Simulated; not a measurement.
# UBr4O4N2, PBE +U: a self-consistent calculation at fixed positions

Program: an electronic-structure code (development build), plane waves with its own PAW datasets. The cell matches entry 4326617 of the Crystallography Open Database, at 1.010 times its volume per atom.

## Input

Lengths are in Å, energies in eV and positions fractional. Keys for the starting density, mixing and convergence are left out.

```yaml
crystal:
  lattice:
    - [6.79988276, 0.0, 0.0]
    - [-3.0525673, 6.12624595, 0.0]
    - [-0.67643627, -1.54643676, 7.51881265]
  atoms:
    - { symbol: U, position: [0.0, 0.5, 0.0] }
    - { symbol: Br, position: [0.39814, 0.68329, 0.85688] }
    - { symbol: Br, position: [0.60186, 0.31671, 0.14312] }
    - { symbol: Br, position: [0.23119, 0.73768, 0.34545] }
    - { symbol: Br, position: [0.76881, 0.26232, 0.65455] }
    - { symbol: O, position: [0.9535, 0.7287, 0.9661] }
    - { symbol: O, position: [0.0465, 0.2713, 0.0339] }
    - { symbol: O, position: [0.2349, 0.2661, 0.4337] }
    - { symbol: O, position: [0.7651, 0.7339, 0.5663] }
    - { symbol: "N", position: [0.2121, 0.0633, 0.7371] }
    - { symbol: "N", position: [0.7879, 0.9367, 0.2629] }
  symmetry: { detect: false, time_reversal: true }
kpoints:
  mp_grid: { grid: [3, 3, 3], shift: [0.5, 0.5, 0.0] }
magnetization:
  spin_polarized: true
scf:
  occupations: { method: fermi_dirac }
  lower_state_search: "off"
hamiltonian:
  pseudopotentials: { kind: paw }
  xc: pbe
  hubbard:
    projectors: all-electron-ortho-atomic
    sites: [{ species: U, l: f, u_eff: 2.74 }]
basis:
  ecutwfc: 420
```

## Result

- Free energy: -28241.9255 eV per cell, -2567.4478 eV per atom (its zero depends on the PAW datasets)
- Energy extrapolated to zero smearing: -28241.7728 eV per cell
- Valence electrons: 76
- k-points at the start of the run: 14
- Spin: collinear
- Total spin moment of the cell: about 0.1 μB

Electrons near each atom are the smooth valence density's integral over a sphere (radii in Å: U 1.40, Br 1.40, O 0.95, N 1.02). The spheres may overlap, only waves up to 11 Å⁻¹ are summed, and the values aren't ionic charges. The spin moments are the program's own, from other spheres that don't overlap.

| Atom | Electrons | Spin moment, μB |
|---|---|---|
| U 1 | 12.05 | 0.01 |
| Br 2 | 5.93 | -0.28 |
| Br 3 | 5.93 | -0.28 |
| Br 4 | 5.92 | -0.32 |
| Br 5 | 5.92 | -0.32 |
| O 6 | 5.80 | -0.02 |
| O 7 | 5.80 | -0.02 |
| O 8 | 5.01 | -1.89 |
| O 9 | 5.01 | -1.89 |
| N 10 | 3.99 | 2.55 |
| N 11 | 3.99 | 2.55 |

Eigenvalues of the Hubbard occupation matrices (spin up; spin down):

- U 1 5f: 0.00 0.03 0.07 0.08 0.28 0.28 0.60; 0.00 0.03 0.07 0.07 0.27 0.27 0.61

Long-wave Fourier components of the smooth valence density, as the integral over the cell of the density times exp(-iG·r), in electrons:

| h k l | d, Å | Re | Im |
|---|---|---|---|
| 0 0 1 | 7.519 | 12.5 | 0.00 |
| 0 1 0 | 6.001 | -10.4 | 0.00 |
| 1 0 0 | 5.998 | 16.8 | 0.00 |
| 1 -1 0 | 5.798 | -6.18 | 0.00 |
| 0 1 -1 | 5.232 | -10.8 | 0.00 |
| 1 0 -1 | 5.133 | 13.3 | 0.00 |
| 1 -1 1 | 4.661 | -10.9 | 0.00 |
| 1 -1 -1 | 4.525 | -14.5 | 0.00 |
| 1 0 1 | 4.343 | 11.8 | 0.00 |
| 0 1 1 | 4.288 | -13.4 | 0.00 |
| 0 0 2 | 3.759 | 11.0 | 0.00 |
| 0 1 -2 | 3.521 | -3.35 | 0.00 |
| 1 1 0 | 3.505 | -7.75 | 0.00 |
| 1 1 -1 | 3.479 | -11.0 | 0.00 |

This state isn't known to be the ground state. An open f shell has many self-consistent states, and a run often ends in a higher one.
